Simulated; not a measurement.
# Fe2F2Li2, r2SCAN: a self-consistent calculation at fixed positions

Program: an electronic-structure code (development build), plane waves with its own PAW datasets. The cell is a known structure type with other elements put in, at an estimated volume. It was generated, and needn't be a real material.

## Input

Lengths are in Å, energies in eV and positions fractional. Keys for the starting density, mixing and convergence are left out.

```yaml
crystal:
  lattice:
    - [1.92948691, 3.34196544, 0.0]
    - [-1.92948691, 3.34196544, 0.0]
    - [0.0, 0.0, 7.27023101]
  atoms:
    - { symbol: Fe, position: [0.6667, 0.6666, 0.0] }
    - { symbol: Fe, position: [0.6667, 0.6666, 0.5] }
    - { symbol: F, position: [0.6667, 0.6666, 0.25] }
    - { symbol: F, position: [0.6667, 0.6666, 0.75] }
    - { symbol: Li, position: [0.0, 0.0, 0.25] }
    - { symbol: Li, position: [0.0, 0.0, 0.75] }
kpoints:
  mp_grid: { grid: [5, 5, 3], shift: [0.0, 0.0, 0.0] }
magnetization:
  spin_polarized: true
scf:
  occupations: { method: fermi_dirac }
hamiltonian:
  pseudopotentials: { kind: paw }
  xc: r2scan
basis:
  ecutwfc: 500
```

## Result

- Free energy: -10999.5347 eV per cell, -1833.2558 eV per atom (its zero depends on the PAW datasets)
- Energy extrapolated to zero smearing: -10999.4910 eV per cell
- Valence electrons: 52
- k-points at the start of the run: 38 (the crystal's symmetry wasn't imposed)
- Spin: collinear
- Total spin moment of the cell: about 5.3 μB

Electrons near each atom are the smooth valence density's integral over a sphere (radii in Å: Fe 1.40, F 0.96, Li 1.40). The spheres may overlap, only waves up to 11 Å⁻¹ are summed, and the values aren't ionic charges. The spin moments are the program's own, from other spheres that don't overlap.

| Atom | Electrons | Spin moment, μB |
|---|---|---|
| Fe 1 | 15.89 | 2.48 |
| Fe 2 | 15.89 | 2.48 |
| F 3 | 6.84 | 0.04 |
| F 4 | 6.84 | 0.04 |
| Li 5 | 2.62 | -0.03 |
| Li 6 | 2.62 | -0.03 |

Long-wave Fourier components of the smooth valence density, as its integral over the cell times exp(-iG·r), in electrons:

| h k l | d, Å | Re | Im |
|---|---|---|---|
| 0 0 2 | 3.635 | 9.75 | 0.00 |
| 0 1 0 | 3.342 | -13.8 | 30.6 |
| 1 0 0 | 3.342 | -13.8 | 30.6 |
| 1 1 0 | 3.342 | -13.8 | -30.6 |
| 0 1 2 | 2.460 | -8.51 | 9.09 |
| 0 1 -2 | 2.460 | -8.51 | 9.09 |
| 1 0 2 | 2.460 | -8.51 | 9.09 |
| 1 0 -2 | 2.460 | -8.51 | 9.09 |
| 1 1 2 | 2.460 | -8.51 | -9.09 |
| 1 1 -2 | 2.460 | -8.51 | -9.09 |
| 1 -1 0 | 1.929 | 27.0 | -0.02 |
| 1 2 0 | 1.929 | 27.0 | 0.02 |
| 2 1 0 | 1.929 | 27.0 | 0.00 |
| 1 -1 1 | 1.865 | -0.10 | 0.00 |

This state isn't known to be the ground state.
